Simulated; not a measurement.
# Tm2H2S2Na, a composed functional: a self-consistent calculation at fixed positions

Program: an electronic-structure code (development build), plane waves with its own PAW datasets. The cell is a stack of two films. It was generated, and needn't be a real material.

## Input

Lengths are in Å, energies in eV and positions fractional. Keys for the starting density, mixing and convergence are left out.

```yaml
crystal:
  lattice:
    - [3.722687, -0.040703, -0.006267]
    - [-1.896593, 3.363363, -0.052808]
    - [-0.018229, -0.187902, 10.951572]
  atoms:
    - { symbol: Tm, position: [0.998498, 0.259207, 0.144013], spin: 4.19 }
    - { symbol: H, position: [0.280719, 0.95053, 0.172021] }
    - { symbol: H, position: [0.682444, 0.607447, 0.06318] }
    - { symbol: Tm, position: [0.751816, 0.482336, 0.697052], spin: 2.0 }
    - { symbol: S, position: [0.119294, 0.240223, 0.569588] }
    - { symbol: S, position: [0.402847, 0.884412, 0.860872] }
    - { symbol: Na, position: [0.435244, 0.864591, 0.384272] }
kpoints:
  mp_grid: { grid: [6, 5, 2], shift: [0.0, 0.5, 0.0] }
magnetization:
  spin_polarized: true
scf:
  occupations: { method: fermi_dirac }
  lower_state_search: "off"
hamiltonian:
  pseudopotentials: { kind: paw }
  xc: { exchange: { rpw86: 0.57, pbe: 0.43 }, correlation: pbesol }
basis:
  ecutwfc: 420
```

## Result

- Free energy: -29285.3329 eV per cell, -4183.6190 eV per atom (its zero depends on the PAW datasets)
- Valence electrons: 69
- Spin: collinear
- Total spin moment of the cell: about 2.9 μB

Electrons near each atom are the smooth valence density's integral over a sphere (radii in Å: Tm 1.40, H 0.66, S 1.32, Na 1.40). The spheres may overlap, only waves up to 11 Å⁻¹ are summed, and the values aren't ionic charges. The spin moments are the program's own, from other spheres that don't overlap.

| Atom | Electrons | Spin moment, μB |
|---|---|---|
| Tm 1 | 20.79 | 1.34 |
| H 2 | 0.70 | -0.01 |
| H 3 | 0.64 | 0.01 |
| Tm 4 | 20.98 | 1.61 |
| S 5 | 5.55 | 0.01 |
| S 6 | 5.22 | 0.09 |
| Na 7 | 8.28 | -0.02 |

Long-wave Fourier components of the smooth valence density, as its integral over the cell times exp(-iG·r), in electrons:

| h k l | d, Å | Re | Im |
|---|---|---|---|
| 0 0 1 | 10.947 | -0.12 | 3.35 |
| 0 0 2 | 5.473 | -17.0 | -24.2 |
| 0 0 3 | 3.649 | -1.96 | -17.9 |
| 0 1 0 | 3.341 | -10.2 | -13.6 |
| 1 -1 0 | 3.282 | -9.79 | 4.39 |
| 0 1 -1 | 3.226 | 9.86 | 7.62 |
| 1 0 0 | 3.222 | 9.45 | 9.89 |
| 0 1 1 | 3.166 | -5.09 | -24.8 |
| 1 -1 1 | 3.155 | 29.1 | 12.5 |
| 1 -1 -1 | 3.132 | -26.4 | 8.83 |
| 1 0 -1 | 3.108 | 25.8 | 6.85 |
| 1 0 1 | 3.075 | -4.39 | -10.9 |
| 0 1 -2 | 2.896 | 35.6 | -12.4 |
| 1 -1 2 | 2.831 | 6.19 | 2.19 |

This state isn't known to be the ground state. An open f shell has many self-consistent states, and a run often ends in a higher one.
